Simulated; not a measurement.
# Sb4As2Se4, PBE: a self-consistent calculation at fixed positions

Program: an electronic-structure code (development build), plane waves with its own PAW datasets. The cell is disordered. It was generated, and needn't be a real material.

## Input

Lengths are in Å, energies in eV and positions fractional. Keys for the starting density, mixing and convergence are left out.

```yaml
crystal:
  lattice:
    - [6.426669, 0.637896, 1.357685]
    - [-0.739082, 6.418391, -0.285031]
    - [-0.930302, -0.741294, 6.19656]
  atoms:
    - { symbol: Sb, position: [0.361039, 0.422846, 0.324312] }
    - { symbol: Sb, position: [0.0583, 0.021584, 0.330511] }
    - { symbol: Sb, position: [0.716468, 0.693837, 0.129732] }
    - { symbol: Sb, position: [0.488028, 0.365835, 0.811803] }
    - { symbol: As, position: [0.155575, 0.643433, 0.005534] }
    - { symbol: As, position: [0.211711, 0.986883, 0.769395] }
    - { symbol: Se, position: [0.804519, 0.824949, 0.689946] }
    - { symbol: Se, position: [0.899704, 0.268563, 0.966479] }
    - { symbol: Se, position: [0.525115, 0.024036, 0.441339] }
    - { symbol: Se, position: [0.800866, 0.404479, 0.451895] }
kpoints:
  mp_grid: { grid: [3, 3, 3], shift: [0.5, 0.0, 0.5] }
magnetization:
  spin_polarized: false
scf:
  occupations: { method: fermi_dirac, width: 0.0324 }
  lower_state_search: "off"
hamiltonian:
  pseudopotentials: { kind: paw }
  xc: pbe
basis:
  ecutwfc: 420
```

## Result

- Free energy: -57523.2749 eV per cell, -5752.3275 eV per atom (its zero depends on the PAW datasets)
- Energy extrapolated to zero smearing: -57523.2610 eV per cell
- Valence electrons: 154
- k-points at the start of the run: 14
- Spin: not polarised

Electrons near each atom are the smooth valence density's integral over a sphere (radii in Å: Sb 1.40, As 1.40, Se 1.40). The spheres may overlap, only waves up to 11 Å⁻¹ are summed, and the values aren't ionic charges.

| Atom | Electrons |
|---|---|
| Sb 1 | 12.92 |
| Sb 2 | 12.86 |
| Sb 3 | 12.92 |
| Sb 4 | 12.91 |
| As 5 | 13.75 |
| As 6 | 13.66 |
| Se 7 | 14.74 |
| Se 8 | 14.78 |
| Se 9 | 14.83 |
| Se 10 | 14.77 |

Long-wave Fourier components of the smooth valence density, as its integral over the cell times exp(-iG·r), in electrons:

| h k l | d, Å | Re | Im |
|---|---|---|---|
| 1 0 0 | 6.591 | 5.69 | 11.1 |
| 0 1 0 | 6.400 | 0.54 | -5.51 |
| 0 0 1 | 6.239 | -1.71 | -0.46 |
| 0 1 -1 | 4.823 | -16.4 | -2.31 |
| 1 0 1 | 4.634 | 16.7 | -8.33 |
| 1 -1 0 | 4.633 | 11.6 | -15.6 |
| 1 1 0 | 4.551 | 5.81 | -1.81 |
| 1 0 -1 | 4.434 | 16.1 | -10.1 |
| 0 1 1 | 4.180 | -19.8 | 19.3 |
| 1 -1 1 | 3.983 | 10.6 | 11.6 |
| 1 1 -1 | 3.807 | 15.8 | -1.61 |
| 1 1 1 | 3.559 | 7.39 | 2.99 |
| 1 -1 -1 | 3.502 | -14.3 | 8.80 |
| 2 0 0 | 3.296 | -10.9 | 7.34 |

This state isn't known to be the ground state.
